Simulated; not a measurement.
# Te, r2SCAN: a self-consistent calculation at fixed positions

Program: an electronic-structure code (development build), plane waves with its own PAW datasets. The system is an isolated atom, molecule or cluster in a periodic box.

## Input

Lengths are in Å, energies in eV and positions fractional. Keys for the starting density, mixing and convergence are left out.

```yaml
crystal:
  lattice:
    - [10.309166, 0.0, 0.0]
    - [0.0, 10.322669, 0.0]
    - [0.0, 0.0, 9.91295]
  atoms:
    - { symbol: Te, position: [0.055145, 0.021648, 0.268758] }
kpoints:
  mp_grid: { grid: [1, 1, 1], shift: [0.0, 0.0, 0.0] }
magnetization:
  spin_polarized: false
scf:
  occupations: { method: methfessel_paxton, width: 0.2806 }
  lower_state_search: "off"
hamiltonian:
  pseudopotentials: { kind: paw }
  xc: r2scan
basis:
  ecutwfc: 500
```

## Result

- Free energy: -6991.5937 eV per cell, -6991.5937 eV per atom (its zero depends on the PAW datasets)
- Energy extrapolated to zero smearing: -6991.5413 eV per cell
- Valence electrons: 16
- k-points at the start of the run: 1
- Spin: not polarised

Electrons near each atom are the smooth valence density's integral over a sphere (radii in Å: Te 1.40). The spheres may overlap, only waves up to 11 Å⁻¹ are summed, and the values aren't ionic charges.

| Atom | Electrons |
|---|---|
| Te 1 | 13.81 |

Long-wave Fourier components of the smooth valence density, as its integral over the cell times exp(-iG·r), in electrons:

| h k l | d, Å | Re | Im |
|---|---|---|---|
| 0 1 0 | 10.323 | 15.0 | -2.05 |
| 1 0 0 | 10.309 | 14.2 | -5.13 |
| 0 0 1 | 9.913 | -1.77 | -14.9 |
| 1 1 0 | 7.295 | 12.7 | -6.64 |
| 1 -1 0 | 7.295 | 14.0 | -2.99 |
| 0 1 1 | 7.150 | -3.58 | -13.8 |
| 0 1 -1 | 7.150 | 0.26 | 14.3 |
| 1 0 1 | 7.146 | -6.38 | -12.7 |
| 1 0 -1 | 7.146 | 3.23 | 13.9 |
| 1 1 1 | 5.875 | -7.65 | -11.2 |
| 1 1 -1 | 5.875 | 4.83 | 12.7 |
| 1 -1 1 | 5.875 | -4.37 | -12.8 |
| 1 -1 -1 | 5.875 | 1.25 | 13.5 |
| 0 2 0 | 5.161 | 12.5 | -3.48 |

This state isn't known to be the ground state.
